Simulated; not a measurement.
# Os2As4, PBE: a self-consistent calculation at fixed positions

Program: an electronic-structure code (development build), plane waves with its own PAW datasets. The cell matches entry 4340966 of the Crystallography Open Database, at 1.031 times its volume per atom.

## Input

Lengths are in Å, energies in eV and positions fractional. Keys for the starting density, mixing and convergence are left out.

```yaml
crystal:
  lattice:
    - [5.461962, 0.0, 0.0]
    - [0.0, 6.238634, 0.0]
    - [0.0, 0.0, 3.02515]
  atoms:
    - { symbol: Os, position: [0.0, 0.0, 0.0] }
    - { symbol: Os, position: [0.5, 0.5, 0.5] }
    - { symbol: As, position: [0.17067, 0.36607, 0.0] }
    - { symbol: As, position: [0.82933, 0.63393, 0.0] }
    - { symbol: As, position: [0.67067, 0.13393, 0.5] }
    - { symbol: As, position: [0.32933, 0.86607, 0.5] }
kpoints:
  mp_grid: { grid: [4, 3, 6], shift: [0.0, 0.0, 0.0] }
magnetization:
  spin_polarized: false
scf:
  occupations: { method: fermi_dirac }
  lower_state_search: "off"
hamiltonian:
  pseudopotentials: { kind: paw }
  xc: pbe
basis:
  ecutwfc: 420
```

## Result

- Free energy: -42194.8567 eV per cell, -7032.4761 eV per atom (its zero depends on the PAW datasets)
- Energy extrapolated to zero smearing: -42194.8543 eV per cell
- Valence electrons: 92
- k-points at the start of the run: 24
- Spin: not polarised

Electrons near each atom are the smooth valence density's integral over a sphere (radii in Å: Os 1.40, As 1.40). The spheres may overlap, only waves up to 11 Å⁻¹ are summed, and the values aren't ionic charges.

| Atom | Electrons |
|---|---|
| Os 1 | 15.09 |
| Os 2 | 15.09 |
| As 3 | 14.34 |
| As 4 | 14.34 |
| As 5 | 14.34 |
| As 6 | 14.34 |

Long-wave Fourier components of the smooth valence density, as its integral over the cell times exp(-iG·r), in electrons:

| h k l | d, Å | Re | Im |
|---|---|---|---|
| 1 1 0 | 4.109 | 8.29 | 0.00 |
| 1 -1 0 | 4.109 | 8.29 | 0.00 |
| 0 2 0 | 3.119 | 14.2 | 0.00 |
| 2 0 0 | 2.731 | -4.10 | 0.00 |
| 0 1 1 | 2.722 | -8.61 | 0.00 |
| 0 1 -1 | 2.722 | -8.61 | 0.00 |
| 1 2 0 | 2.709 | 32.4 | 0.00 |
| 1 -2 0 | 2.709 | -32.4 | 0.00 |
| 1 0 1 | 2.646 | 33.5 | 0.00 |
| 1 0 -1 | 2.646 | 33.5 | 0.00 |
| 2 1 0 | 2.502 | -22.0 | 0.00 |
| 2 -1 0 | 2.502 | 22.0 | 0.00 |
| 1 1 1 | 2.436 | -22.5 | 0.00 |
| 1 1 -1 | 2.436 | -22.5 | 0.00 |

This state isn't known to be the ground state.
